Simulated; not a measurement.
# Mn2Sn2Eu2, PBE: a self-consistent calculation at fixed positions

Program: an electronic-structure code (development build), plane waves with its own PAW datasets. The cell is a known structure type with other elements put in, at an estimated volume. It was generated, and needn't be a real material.

## Input

Lengths are in Å, energies in eV and positions fractional. Keys for the starting density, mixing and convergence are left out.

```yaml
crystal:
  lattice:
    - [4.70774525, 0.0, 0.0]
    - [0.0, 4.70774525, 0.0]
    - [0.0, 0.0, 7.88158833]
  atoms:
    - { symbol: Mn, position: [0.0, 0.0, 0.0], spin: 4.5 }
    - { symbol: Mn, position: [0.5, 0.5, 0.0], spin: -4.5 }
    - { symbol: Sn, position: [0.0, 0.5, 0.737] }
    - { symbol: Sn, position: [0.5, 0.0, 0.263] }
    - { symbol: Eu, position: [0.0, 0.5, 0.168], spin: 7.0 }
    - { symbol: Eu, position: [0.5, 0.0, 0.832], spin: -7.0 }
kpoints:
  mp_grid: { grid: [4, 4, 3], shift: [0.0, 0.0, 0.0] }
magnetization:
  spin_polarized: true
scf:
  occupations: { method: gaussian, width: 0.0196 }
hamiltonian:
  pseudopotentials: { kind: paw }
  xc: pbe
basis:
  ecutwfc: 420
```

## Result

- Free energy: -37377.0276 eV per cell, -6229.5046 eV per atom (its zero depends on the PAW datasets)
- Energy extrapolated to zero smearing: -37377.0273 eV per cell
- Valence electrons: 92
- k-points at the start of the run: 18
- Spin: collinear
- Total spin moment of the cell: about 0.0 μB

Electrons near each atom are the smooth valence density's integral over a sphere (radii in Å: Mn 1.40, Sn 1.40, Eu 1.40). The spheres may overlap, only waves up to 11 Å⁻¹ are summed, and the values aren't ionic charges. The spin moments are the program's own, from other spheres that don't overlap.

| Atom | Electrons | Spin moment, μB |
|---|---|---|
| Mn 1 | 14.34 | 3.25 |
| Mn 2 | 14.34 | -3.25 |
| Sn 3 | 12.18 | 0.02 |
| Sn 4 | 12.18 | -0.02 |
| Eu 5 | 15.01 | 6.57 |
| Eu 6 | 15.01 | -6.57 |

Long-wave Fourier components of the smooth valence density, as its integral over the cell times exp(-iG·r), in electrons:

| h k l | d, Å | Re | Im |
|---|---|---|---|
| 0 0 1 | 7.882 | 41.3 | 0.00 |
| 0 1 1 | 4.042 | 0.00 | 0.67 |
| 0 1 -1 | 4.042 | 0.00 | -0.67 |
| 1 0 1 | 4.042 | 0.00 | -0.68 |
| 1 0 -1 | 4.042 | 0.00 | 0.68 |
| 0 0 2 | 3.941 | -7.81 | 0.00 |
| 1 1 0 | 3.329 | -16.7 | 0.00 |
| 1 -1 0 | 3.329 | -16.7 | 0.00 |
| 1 1 1 | 3.067 | 12.5 | 0.00 |
| 1 1 -1 | 3.067 | 12.5 | 0.00 |
| 1 -1 1 | 3.067 | 12.5 | 0.00 |
| 1 -1 -1 | 3.067 | 12.5 | 0.00 |
| 0 1 2 | 3.022 | 0.00 | 19.5 |
| 0 1 -2 | 3.022 | 0.00 | -19.5 |

This state isn't known to be the ground state.
